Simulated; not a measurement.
# La4O12Ni4, PBE +U: a self-consistent calculation at fixed positions

Program: an electronic-structure code (development build), plane waves with its own PAW datasets. The cell is a known structure type with other elements put in, at an estimated volume. It was generated, and needn't be a real material.

## Input

Lengths are in Å, energies in eV and positions fractional. Keys for the starting density, mixing and convergence are left out.

```yaml
crystal:
  lattice:
    - [5.37256101, 0.0, 0.0]
    - [2.60548523, 4.69849603, 0.0]
    - [5.21097046, 3.06888458, 8.88174303]
  atoms:
    - { symbol: La, position: [0.25, 0.25, 0.125] }
    - { symbol: La, position: [0.25, 0.25, 0.625] }
    - { symbol: La, position: [0.75, 0.75, 0.375] }
    - { symbol: La, position: [0.75, 0.75, 0.875] }
    - { symbol: O, position: [0.1978, 0.3021, 0.375] }
    - { symbol: O, position: [0.1978, 0.3021, 0.875] }
    - { symbol: O, position: [0.75, 0.1978, 0.15105] }
    - { symbol: O, position: [0.75, 0.1978, 0.65105] }
    - { symbol: O, position: [0.3021, 0.75, 0.0989] }
    - { symbol: O, position: [0.3021, 0.75, 0.5989] }
    - { symbol: O, position: [0.8022, 0.6979, 0.125] }
    - { symbol: O, position: [0.8022, 0.6979, 0.625] }
    - { symbol: O, position: [0.25, 0.8022, 0.34895] }
    - { symbol: O, position: [0.25, 0.8022, 0.84895] }
    - { symbol: O, position: [0.6979, 0.25, 0.4011] }
    - { symbol: O, position: [0.6979, 0.25, 0.9011] }
    - { symbol: Ni, position: [0.0, 0.0, 0.0] }
    - { symbol: Ni, position: [0.0, 0.0, 0.5] }
    - { symbol: Ni, position: [0.5, 0.5, 0.25] }
    - { symbol: Ni, position: [0.5, 0.5, 0.75] }
kpoints:
  mp_grid: { grid: [4, 4, 2], shift: [0.0, 0.0, 0.0] }
magnetization:
  spin_polarized: true
scf:
  occupations: { method: fermi_dirac }
hamiltonian:
  pseudopotentials: { kind: paw }
  xc: pbe
  hubbard:
    projectors: all-electron-ortho-atomic
    sites: [{ species: Ni, l: d, u_eff: 3.65 }]
basis:
  ecutwfc: 420
```

## Result

- Free energy: -55175.5497 eV per cell, -2758.7775 eV per atom (its zero depends on the PAW datasets)
- Energy extrapolated to zero smearing: -55175.4916 eV per cell
- Valence electrons: 188
- k-points at the start of the run: 20
- Spin: collinear
- Total spin moment of the cell: about 4.0 μB

Electrons near each atom are the smooth valence density's integral over a sphere (radii in Å: La 1.40, O 0.95, Ni 1.38). The spheres may overlap, only waves up to 11 Å⁻¹ are summed, and the values aren't ionic charges. The spin moments are the program's own, from other spheres that don't overlap.

| Atom | Electrons | Spin moment, μB |
|---|---|---|
| La 1 | 8.19 | 0.00 |
| La 2 | 8.19 | 0.00 |
| La 3 | 8.19 | 0.00 |
| La 4 | 8.19 | 0.00 |
| O 5 | 5.69 | -0.05 |
| O 6 | 5.69 | -0.05 |
| O 7 | 5.69 | -0.05 |
| O 8 | 5.69 | -0.05 |
| O 9 | 5.69 | -0.05 |
| O 10 | 5.69 | -0.05 |
| O 11 | 5.69 | -0.05 |
| O 12 | 5.69 | -0.05 |
| O 13 | 5.69 | -0.05 |
| O 14 | 5.69 | -0.05 |
| O 15 | 5.69 | -0.05 |
| O 16 | 5.69 | -0.05 |
| Ni 17 | 18.57 | 1.09 |
| Ni 18 | 18.57 | 1.09 |
| Ni 19 | 18.56 | 1.09 |
| Ni 20 | 18.56 | 1.09 |

Long-wave Fourier components of the smooth valence density, as its integral over the cell times exp(-iG·r), in electrons:

| h k l | d, Å | Re | Im |
|---|---|---|---|
| 1 1 2 | 4.354 | 0.04 | 0.00 |
| 1 1 0 | 3.827 | 54.4 | 0.00 |
| 1 0 2 | 3.827 | 54.4 | 0.00 |
| 0 1 2 | 3.827 | 54.4 | 0.00 |
| 0 1 -2 | 2.726 | 46.1 | 0.00 |
| 1 -1 0 | 2.726 | 46.1 | 0.00 |
| 1 0 -2 | 2.726 | 46.1 | 0.00 |
| 1 2 2 | 2.686 | 48.9 | 0.00 |
| 2 1 2 | 2.686 | 48.9 | 0.00 |
| 1 1 4 | 2.686 | 48.9 | 0.00 |
| 1 2 0 | 2.311 | 18.2 | 0.00 |
| 0 2 2 | 2.311 | -18.2 | 0.00 |
| 2 0 2 | 2.311 | 18.2 | 0.00 |
| 1 0 4 | 2.311 | -18.2 | 0.00 |

This state isn't known to be the ground state.
